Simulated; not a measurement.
# PrP, PBE: a self-consistent calculation at fixed positions

Program: an electronic-structure code (development build), plane waves with its own PAW datasets. The cell is a known structure type with other elements put in, then strained and with its atoms displaced. It was generated, and needn't be a real material.

## Input

Lengths are in Å, energies in eV and positions fractional. Keys for the starting density, mixing and convergence are left out.

```yaml
crystal:
  lattice:
    - [-0.020351, 2.848184, 2.971857]
    - [2.88621, -0.048418, 2.999924]
    - [2.950447, 2.940488, -0.112655]
  atoms:
    - { symbol: Pr, position: [0.487777, 0.442955, 0.548267] }
    - { symbol: P, position: [0.042205, 0.976448, 0.998388] }
kpoints:
  mp_grid: { grid: [5, 5, 5], shift: [0.5, 0.5, 0.0] }
magnetization:
  spin_polarized: false
scf:
  occupations: { method: cold, width: 0.1239 }
  lower_state_search: "off"
hamiltonian:
  pseudopotentials: { kind: paw }
  xc: pbe
basis:
  ecutwfc: 420
```

## Result

- Free energy: -7692.3847 eV per cell, -3846.1924 eV per atom (its zero depends on the PAW datasets)
- Energy extrapolated to zero smearing: -7692.3628 eV per cell
- Valence electrons: 18
- k-points at the start of the run: 63
- Spin: not polarised

Electrons near each atom are the smooth valence density's integral over a sphere (radii in Å: Pr 1.40, P 1.39). The spheres may overlap, only waves up to 11 Å⁻¹ are summed, and the values aren't ionic charges.

| Atom | Electrons |
|---|---|
| Pr 1 | 10.38 |
| P 2 | 4.53 |

Long-wave Fourier components of the smooth valence density, as its integral over the cell times exp(-iG·r), in electrons:

| h k l | d, Å | Re | Im |
|---|---|---|---|
| 0 0 1 | 3.522 | -4.00 | 2.08 |
| 0 1 0 | 3.422 | -3.82 | -1.98 |
| 1 0 0 | 3.380 | -4.25 | -1.13 |
| 1 1 1 | 3.351 | -4.11 | -1.10 |
| 1 1 0 | 3.039 | 6.99 | 2.13 |
| 0 1 1 | 2.927 | 7.02 | 0.57 |
| 1 0 1 | 2.916 | 6.81 | -1.62 |
| 0 1 -1 | 2.155 | 2.84 | 1.89 |
| 1 0 -1 | 2.138 | 3.17 | 0.95 |
| 1 1 2 | 2.081 | 3.06 | -0.50 |
| 1 2 1 | 2.080 | 2.78 | 1.29 |
| 2 1 1 | 2.056 | 2.90 | 0.41 |
| 1 -1 0 | 2.052 | 2.83 | -0.87 |
| 1 1 -1 | 1.861 | -1.36 | -1.32 |

This state isn't known to be the ground state.
